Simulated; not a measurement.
# SnCoS4Cu, PBE: a self-consistent calculation at fixed positions

Program: an electronic-structure code (development build), plane waves with its own PAW datasets. The cell is a crystal's, with a point defect. It was generated, and needn't be a real material.

## Input

Lengths are in Å, energies in eV and positions fractional. Keys for the starting density, mixing and convergence are left out.

```yaml
crystal:
  lattice:
    - [0.064206, 5.279721, -0.074523]
    - [5.293422, 0.064206, -0.003161]
    - [2.681974, 2.746471, -5.302262]
  atoms:
    - { symbol: Sn, position: [0.53821, 0.489592, 0.000983] }
    - { symbol: Co, position: [0.002681, 0.015745, 0.011623] }
    - { symbol: S, position: [0.391055, 0.354059, 0.735099] }
    - { symbol: S, position: [0.599594, 0.108296, 0.246049] }
    - { symbol: S, position: [0.847738, 0.892396, 0.735069] }
    - { symbol: S, position: [0.093478, 0.587654, 0.321277] }
    - { symbol: Cu, position: [0.734973, 0.267483, 0.506401] }
kpoints:
  mp_grid: { grid: [4, 4, 4], shift: [0.0, 0.5, 0.5] }
magnetization:
  spin_polarized: false
scf:
  occupations: { method: fermi_dirac }
  lower_state_search: "off"
hamiltonian:
  pseudopotentials: { kind: paw }
  xc: pbe
basis:
  ecutwfc: 420
```

## Result

- Free energy: -21382.4474 eV per cell, -3054.6353 eV per atom (its zero depends on the PAW datasets)
- Energy extrapolated to zero smearing: -21382.3060 eV per cell
- Valence electrons: 74
- k-points at the start of the run: 32
- Spin: not polarised

Electrons near each atom are the smooth valence density's integral over a sphere (radii in Å: Sn 1.40, Co 1.39, S 1.32, Cu 1.40). The spheres may overlap, only waves up to 11 Å⁻¹ are summed, and the values aren't ionic charges.

| Atom | Electrons |
|---|---|
| Sn 1 | 12.69 |
| Co 2 | 16.50 |
| S 3 | 5.60 |
| S 4 | 5.59 |
| S 5 | 5.49 |
| S 6 | 5.35 |
| Cu 7 | 19.31 |

Long-wave Fourier components of the smooth valence density, as its integral over the cell times exp(-iG·r), in electrons:

| h k l | d, Å | Re | Im |
|---|---|---|---|
| 0 0 1 | 5.262 | 6.47 | -0.07 |
| 1 0 1 | 4.771 | 3.17 | -15.0 |
| 0 1 1 | 4.729 | 8.00 | 13.1 |
| 0 1 0 | 4.727 | 2.57 | -20.0 |
| 1 0 0 | 4.665 | 2.05 | 19.8 |
| 1 1 1 | 3.783 | 6.97 | -3.50 |
| 1 -1 0 | 3.692 | 6.90 | -4.81 |
| 1 1 2 | 3.102 | 36.1 | -16.8 |
| 1 -1 1 | 3.050 | 35.2 | 10.3 |
| 1 1 0 | 3.042 | 33.1 | 7.33 |
| 1 -1 -1 | 2.995 | 34.9 | -6.93 |
| 1 0 2 | 2.960 | 6.84 | 15.1 |
| 0 1 2 | 2.925 | -0.87 | -18.2 |
| 0 1 -1 | 2.923 | 6.52 | 12.3 |

This state isn't known to be the ground state.
